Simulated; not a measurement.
# Ni4Si2O8, PBE +U: a self-consistent calculation at fixed positions

Program: an electronic-structure code (development build), plane waves with its own PAW datasets. The cell matches entry 9000729 of the Crystallography Open Database, at 1.034 times its volume per atom.

## Input

Lengths are in Å, energies in eV and positions fractional. Keys for the starting density, mixing and convergence are left out.

```yaml
crystal:
  lattice:
    - [0.0, 4.09310367, 4.09310367]
    - [4.09310367, 0.0, 4.09310367]
    - [4.09310367, 4.09310367, 0.0]
  atoms:
    - { symbol: Ni, position: [0.5, 0.5, 0.5] }
    - { symbol: Ni, position: [0.0, 0.5, 0.5] }
    - { symbol: Ni, position: [0.5, 0.5, 0.0] }
    - { symbol: Ni, position: [0.5, 0.0, 0.5] }
    - { symbol: Si, position: [0.125, 0.125, 0.125] }
    - { symbol: Si, position: [0.875, 0.875, 0.875] }
    - { symbol: O, position: [0.2435, 0.2435, 0.2435] }
    - { symbol: O, position: [0.2305, 0.7565, 0.7565] }
    - { symbol: O, position: [0.2435, 0.2435, 0.7695] }
    - { symbol: O, position: [0.7565, 0.2305, 0.7565] }
    - { symbol: O, position: [0.7695, 0.2435, 0.2435] }
    - { symbol: O, position: [0.7565, 0.7565, 0.7565] }
    - { symbol: O, position: [0.2435, 0.7695, 0.2435] }
    - { symbol: O, position: [0.7565, 0.7565, 0.2305] }
kpoints:
  mp_grid: { grid: [4, 4, 4], shift: [0.0, 0.0, 0.0] }
magnetization:
  spin_polarized: true
scf:
  occupations: { method: fermi_dirac, width: 0.1305 }
hamiltonian:
  pseudopotentials: { kind: paw }
  xc: pbe
  hubbard:
    projectors: all-electron-ortho-atomic
    sites: [{ species: Ni, l: d, u: 3.62, j: 0.88 }]
total_charge: 1
basis:
  ecutwfc: 420
```

## Result

- Free energy: -29180.0971 eV per cell, -2084.2926 eV per atom (its zero depends on the PAW datasets)
- Energy extrapolated to zero smearing: -29179.9722 eV per cell
- Valence electrons: 127
- k-points at the start of the run: 8
- Spin: collinear
- Total spin moment of the cell: about 7.0 μB

Electrons near each atom are the smooth valence density's integral over a sphere (radii in Å: Ni 1.38, Si 1.40, O 0.95). The spheres may overlap, only waves up to 11 Å⁻¹ are summed, and the values aren't ionic charges. The spin moments are the program's own, from other spheres that don't overlap.

| Atom | Electrons | Spin moment, μB |
|---|---|---|
| Ni 1 | 17.44 | 1.61 |
| Ni 2 | 17.44 | 1.61 |
| Ni 3 | 17.44 | 1.61 |
| Ni 4 | 17.44 | 1.61 |
| Si 5 | 6.28 | 0.01 |
| Si 6 | 6.28 | 0.01 |
| O 7 | 5.75 | 0.04 |
| O 8 | 5.75 | 0.04 |
| O 9 | 5.75 | 0.04 |
| O 10 | 5.75 | 0.04 |
| O 11 | 5.75 | 0.04 |
| O 12 | 5.75 | 0.04 |
| O 13 | 5.75 | 0.04 |
| O 14 | 5.75 | 0.04 |

Long-wave Fourier components of the smooth valence density, as its integral over the cell times exp(-iG·r), in electrons:

| h k l | d, Å | Re | Im |
|---|---|---|---|
| 0 0 1 | 4.726 | -25.6 | 0.00 |
| 0 1 0 | 4.726 | -25.6 | 0.00 |
| 1 0 0 | 4.726 | -25.6 | 0.00 |
| 1 1 1 | 4.726 | 25.6 | 0.00 |
| 0 1 -1 | 2.894 | 1.75 | 0.00 |
| 1 0 -1 | 2.894 | 1.75 | 0.00 |
| 1 1 2 | 2.894 | -1.75 | 0.00 |
| 1 2 1 | 2.894 | -1.75 | 0.00 |
| 1 -1 0 | 2.894 | 1.75 | 0.00 |
| 2 1 1 | 2.894 | -1.75 | 0.00 |
| 0 1 2 | 2.468 | -25.5 | 0.00 |
| 0 2 1 | 2.468 | -25.5 | 0.00 |
| 1 0 2 | 2.468 | -25.5 | 0.00 |
| 1 1 -1 | 2.468 | 25.5 | 0.00 |

This state isn't known to be the ground state.
